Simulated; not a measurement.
# Eu2Cr2O6, r2SCAN: a self-consistent calculation at fixed positions

Program: an electronic-structure code (development build), plane waves with its own PAW datasets. The cell is a known structure type with other elements put in, at an estimated volume. It was generated, and needn't be a real material.

## Input

Lengths are in Å, energies in eV and positions fractional. Keys for the starting density, mixing and convergence are left out.

```yaml
crystal:
  lattice:
    - [-2.81158, 3.974202, 2.816667]
    - [5.62316, 0.0, 0.0]
    - [2.81158, 3.974202, -2.816667]
  atoms:
    - { symbol: Eu, position: [0.2486, 0.9986, 0.2514] }
    - { symbol: Eu, position: [0.7514, 0.0014, 0.7486] }
    - { symbol: Cr, position: [0.5, 0.5, 0.5] }
    - { symbol: Cr, position: [0.0, 0.5, 0.0] }
    - { symbol: O, position: [0.726, 0.476, 0.774] }
    - { symbol: O, position: [0.274, 0.524, 0.226] }
    - { symbol: O, position: [0.232, 0.5, 0.732] }
    - { symbol: O, position: [0.768, 0.0, 0.268] }
    - { symbol: O, position: [0.768, 0.5, 0.268] }
    - { symbol: O, position: [0.232, 0.0, 0.732] }
kpoints:
  mp_grid: { grid: [4, 5, 4], shift: [0.0, 0.5, 0.0] }
magnetization:
  spin_polarized: false
scf:
  occupations: { method: cold, width: 0.0386 }
hamiltonian:
  pseudopotentials: { kind: paw }
  xc: r2scan
basis:
  ecutwfc: 500
```

## Result

- Free energy: -27731.7344 eV per cell, -2773.1734 eV per atom (its zero depends on the PAW datasets)
- Energy extrapolated to zero smearing: -27731.7343 eV per cell
- Valence electrons: 98
- k-points at the start of the run: 42 (the crystal's symmetry wasn't imposed)
- Spin: not polarised

Electrons near each atom are the smooth valence density's integral over a sphere (radii in Å: Eu 1.40, Cr 1.40, O 0.95). The spheres may overlap, only waves up to 11 Å⁻¹ are summed, and the values aren't ionic charges.

| Atom | Electrons |
|---|---|
| Eu 1 | 14.50 |
| Eu 2 | 14.50 |
| Cr 3 | 14.00 |
| Cr 4 | 14.00 |
| O 5 | 5.68 |
| O 6 | 5.68 |
| O 7 | 5.68 |
| O 8 | 5.68 |
| O 9 | 5.68 |
| O 10 | 5.68 |

Long-wave Fourier components of the smooth valence density, as the integral over the cell of the density times exp(-iG·r), in electrons:

| h k l | d, Å | Re | Im |
|---|---|---|---|
| 0 0 1 | 4.596 | -1.05 | 0.01 |
| 1 0 0 | 4.596 | 1.05 | -0.01 |
| 0 1 0 | 3.980 | -8.20 | 0.00 |
| 1 -1 -1 | 3.980 | -8.21 | 0.00 |
| 1 0 1 | 3.974 | 7.79 | 0.00 |
| 1 0 -1 | 2.817 | 26.7 | 0.00 |
| 0 1 2 | 2.812 | -27.2 | 0.00 |
| 1 1 1 | 2.812 | -27.2 | 0.00 |
| 1 -1 1 | 2.812 | -27.2 | 0.00 |
| 2 -1 0 | 2.812 | -27.2 | 0.00 |
| 1 -2 -1 | 2.812 | 27.1 | 0.00 |
| 0 1 -1 | 2.401 | -2.54 | -0.01 |
| 1 1 0 | 2.401 | 2.54 | -0.01 |
| 1 -1 -2 | 2.401 | -2.53 | 0.00 |

This state isn't known to be the ground state. Spin polarisation was switched off, and a magnetic state may lie much lower.
